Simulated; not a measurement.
# Gd4Rb2Tl2S8, r2SCAN: a self-consistent calculation at fixed positions

Program: an electronic-structure code (development build), plane waves with its own PAW datasets. The cell is a known structure type with other elements put in, at an estimated volume. It was generated, and needn't be a real material.

## Input

Lengths are in Å, energies in eV and positions fractional. Keys for the starting density, mixing and convergence are left out.

```yaml
crystal:
  lattice:
    - [4.121186, 0.0, 0.0]
    - [2.060593, -7.057132, 0.0]
    - [0.0, 0.0, -14.222467]
  atoms:
    - { symbol: Gd, position: [0.36584, 0.26832, 0.93801] }
    - { symbol: Gd, position: [0.63416, 0.73168, 0.43801] }
    - { symbol: Gd, position: [0.63416, 0.73168, 0.06199] }
    - { symbol: Gd, position: [0.36584, 0.26832, 0.56199] }
    - { symbol: Rb, position: [0.10763, 0.78474, 0.75] }
    - { symbol: Rb, position: [0.89237, 0.21526, 0.25] }
    - { symbol: Tl, position: [0.83481, 0.33038, 0.75] }
    - { symbol: Tl, position: [0.16519, 0.66962, 0.25] }
    - { symbol: S, position: [0.42618, 0.14764, 0.75] }
    - { symbol: S, position: [0.57382, 0.85236, 0.25] }
    - { symbol: S, position: [0.26137, 0.47726, 0.39046] }
    - { symbol: S, position: [0.73863, 0.52274, 0.89046] }
    - { symbol: S, position: [0.73863, 0.52274, 0.60954] }
    - { symbol: S, position: [0.26137, 0.47726, 0.10954] }
    - { symbol: S, position: [0.0, 0.0, 0.0] }
    - { symbol: S, position: [0.0, 0.0, 0.5] }
kpoints:
  mp_grid: { grid: [5, 3, 2], shift: [0.5, 0.0, 0.0] }
magnetization:
  spin_polarized: false
scf:
  occupations: { method: fermi_dirac }
  lower_state_search: standard
hamiltonian:
  pseudopotentials: { kind: paw }
  xc: r2scan
basis:
  ecutwfc: 500
```

## Result

- Free energy: -74096.8856 eV per cell, -4631.0553 eV per atom (its zero depends on the PAW datasets)
- Energy extrapolated to zero smearing: -74096.6324 eV per cell
- Valence electrons: 164
- k-points at the start of the run: 16
- Spin: not polarised

Electrons near each atom are the smooth valence density's integral over a sphere (radii in Å: Gd 1.40, Rb 1.40, Tl 1.40, S 1.32). The spheres may overlap, only waves up to 11 Å⁻¹ are summed, and the values aren't ionic charges.

| Atom | Electrons |
|---|---|
| Gd 1 | 15.83 |
| Gd 2 | 15.83 |
| Gd 3 | 15.83 |
| Gd 4 | 15.83 |
| Rb 5 | 7.47 |
| Rb 6 | 7.47 |
| Tl 7 | 11.67 |
| Tl 8 | 11.67 |
| S 9 | 5.55 |
| S 10 | 5.55 |
| S 11 | 5.49 |
| S 12 | 5.49 |
| S 13 | 5.49 |
| S 14 | 5.49 |
| S 15 | 5.33 |
| S 16 | 5.33 |

Long-wave Fourier components of the smooth valence density, as its integral over the cell times exp(-iG·r), in electrons:

| h k l | d, Å | Re | Im |
|---|---|---|---|
| 0 0 2 | 7.111 | 11.9 | 0.00 |
| 0 1 0 | 7.057 | -18.9 | 0.00 |
| 0 1 1 | 6.322 | 34.6 | 0.00 |
| 0 1 -1 | 6.322 | -34.6 | 0.00 |
| 0 1 2 | 5.009 | 2.51 | 0.00 |
| 0 1 -2 | 5.009 | 2.51 | 0.00 |
| 1 0 0 | 3.956 | -16.4 | 0.00 |
| 1 1 0 | 3.956 | -16.4 | 0.00 |
| 0 1 3 | 3.935 | 34.1 | 0.00 |
| 0 1 -3 | 3.935 | -34.1 | 0.00 |
| 1 0 1 | 3.811 | 0.14 | 0.00 |
| 1 0 -1 | 3.811 | -0.14 | 0.00 |
| 1 1 1 | 3.811 | -0.14 | 0.00 |
| 1 1 -1 | 3.811 | 0.14 | 0.00 |

This state isn't known to be the ground state.
